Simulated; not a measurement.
# Au2I6Cs2, r2SCAN: a self-consistent calculation at fixed positions

Program: an electronic-structure code (development build), plane waves with its own PAW datasets. The cell is a slab in vacuum. It was generated, and needn't be a real material. It carries a charge of -2 e.

## Input

Lengths are in Å, energies in eV and positions fractional. Keys for the starting density, mixing and convergence are left out.

```yaml
crystal:
  lattice:
    - [8.103201, 0.0, 0.0]
    - [4.02068, -7.169569, 0.0]
    - [0.0, 0.0, 18.465618]
  atoms:
    - { symbol: Au, position: [0.720644, 0.698691, 0.336048] }
    - { symbol: Au, position: [0.364086, 0.378556, 0.149582] }
    - { symbol: I, position: [0.231837, 0.175427, 0.051668] }
    - { symbol: I, position: [0.031167, 0.547586, 0.245837] }
    - { symbol: I, position: [0.503012, 0.533535, 0.247508] }
    - { symbol: I, position: [0.753934, 0.210984, 0.035655] }
    - { symbol: I, position: [0.481428, 0.095362, 0.233376] }
    - { symbol: I, position: [0.213254, 0.703858, 0.072883] }
    - { symbol: Cs, position: [0.732295, 0.643363, 0.056748] }
    - { symbol: Cs, position: [0.063437, 0.006497, 0.220115] }
kpoints:
  mp_grid: { grid: [3, 3, 1], shift: [0.0, 0.0, 0.0] }
magnetization:
  spin_polarized: false
scf:
  occupations: { method: fermi_dirac }
  lower_state_search: "off"
hamiltonian:
  pseudopotentials: { kind: paw }
  xc: r2scan
total_charge: -2
basis:
  ecutwfc: 500
```

## Result

- Free energy: -82871.2888 eV per cell, -8287.1289 eV per atom (its zero depends on the PAW datasets)
- Energy extrapolated to zero smearing: -82871.2122 eV per cell
- Valence electrons: 160
- k-points at the start of the run: 5
- Spin: not polarised

Electrons near each atom are the smooth valence density's integral over a sphere (radii in Å: Au 1.40, I 1.40, Cs 1.40). The spheres may overlap, only waves up to 11 Å⁻¹ are summed, and the values aren't ionic charges.

| Atom | Electrons |
|---|---|
| Au 1 | 17.72 |
| Au 2 | 17.87 |
| I 3 | 15.10 |
| I 4 | 15.12 |
| I 5 | 15.11 |
| I 6 | 15.13 |
| I 7 | 15.16 |
| I 8 | 15.14 |
| Cs 9 | 6.69 |
| Cs 10 | 6.70 |

Long-wave Fourier components of the smooth valence density, as the integral over the cell of the density times exp(-iG·r), in electrons:

| h k l | d, Å | Re | Im |
|---|---|---|---|
| 0 0 1 | 18.466 | 61.1 | -110 |
| 0 0 2 | 9.233 | -25.7 | -43.0 |
| 0 1 0 | 7.170 | -26.1 | -5.22 |
| 1 0 0 | 7.068 | -18.8 | -10.9 |
| 1 1 0 | 7.042 | -11.2 | 14.3 |
| 0 1 1 | 6.684 | 4.02 | -0.37 |
| 0 1 -1 | 6.684 | -4.23 | -50.7 |
| 1 0 1 | 6.601 | -9.16 | -4.48 |
| 1 0 -1 | 6.601 | 7.69 | -42.3 |
| 1 1 1 | 6.580 | 30.9 | 28.2 |
| 1 1 -1 | 6.580 | 2.65 | -3.77 |
| 0 0 3 | 6.155 | 17.6 | 1.21 |
| 0 1 2 | 5.663 | -6.24 | -10.7 |
| 0 1 -2 | 5.663 | 45.1 | -17.2 |

This state isn't known to be the ground state.
